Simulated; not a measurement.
# PtCs2Cl6, PBE: a self-consistent calculation at fixed positions

Program: an electronic-structure code (development build), plane waves with its own PAW datasets. The cell is strained, with displaced atoms. It was generated, and needn't be a real material.

## Input

Lengths are in Å, energies in eV and positions fractional. Keys for the starting density, mixing and convergence are left out.

```yaml
crystal:
  lattice:
    - [-0.054266, 5.17727, 5.109438]
    - [5.116123, 0.039356, 5.015816]
    - [5.104796, 5.072322, 0.050683]
  atoms:
    - { symbol: Pt, position: [0.020955, 0.994424, 0.998728] }
    - { symbol: Cs, position: [0.239698, 0.281377, 0.243328] }
    - { symbol: Cs, position: [0.759246, 0.758393, 0.729502] }
    - { symbol: Cl, position: [0.732206, 0.272466, 0.219669] }
    - { symbol: Cl, position: [0.193432, 0.771041, 0.260774] }
    - { symbol: Cl, position: [0.2624, 0.723034, 0.764678] }
    - { symbol: Cl, position: [0.781537, 0.273647, 0.729986] }
    - { symbol: Cl, position: [0.222849, 0.253865, 0.787261] }
    - { symbol: Cl, position: [0.777368, 0.763353, 0.240719] }
kpoints:
  mp_grid: { grid: [3, 3, 3], shift: [0.0, 0.5, 0.0] }
magnetization:
  spin_polarized: false
scf:
  occupations: { method: fermi_dirac }
  lower_state_search: "off"
hamiltonian:
  pseudopotentials: { kind: paw }
  xc: pbe
basis:
  ecutwfc: 420
```

## Result

- Free energy: -30351.7331 eV per cell, -3372.4148 eV per atom (its zero depends on the PAW datasets)
- Energy extrapolated to zero smearing: -30351.7290 eV per cell
- Valence electrons: 78
- k-points at the start of the run: 14
- Spin: not polarised

Electrons near each atom are the smooth valence density's integral over a sphere (radii in Å: Pt 1.40, Cs 1.40, Cl 1.28). The spheres may overlap, only waves up to 11 Å⁻¹ are summed, and the values aren't ionic charges.

| Atom | Electrons |
|---|---|
| Pt 1 | 16.85 |
| Cs 2 | 6.70 |
| Cs 3 | 6.70 |
| Cl 4 | 6.10 |
| Cl 5 | 6.29 |
| Cl 6 | 6.11 |
| Cl 7 | 6.14 |
| Cl 8 | 6.22 |
| Cl 9 | 6.19 |

Long-wave Fourier components of the smooth valence density, as the integral over the cell of the density times exp(-iG·r), in electrons:

| h k l | d, Å | Re | Im |
|---|---|---|---|
| 1 0 0 | 5.978 | 20.3 | -1.71 |
| 1 1 1 | 5.895 | 19.9 | -1.41 |
| 0 1 0 | 5.832 | 12.9 | 0.56 |
| 0 0 1 | 5.816 | 17.0 | 0.01 |
| 0 1 1 | 5.137 | 13.7 | -2.37 |
| 1 0 1 | 5.103 | 13.7 | -4.32 |
| 1 1 0 | 5.036 | 13.6 | 0.28 |
| 1 -1 0 | 3.643 | 12.2 | -2.45 |
| 2 1 1 | 3.636 | 12.6 | -1.30 |
| 1 0 -1 | 3.611 | 11.4 | -2.45 |
| 1 1 2 | 3.598 | 11.7 | -3.61 |
| 1 2 1 | 3.582 | 11.4 | -2.52 |
| 0 1 -1 | 3.535 | 11.1 | -0.44 |
| 1 -1 -1 | 3.116 | 15.2 | -1.22 |

This state isn't known to be the ground state.
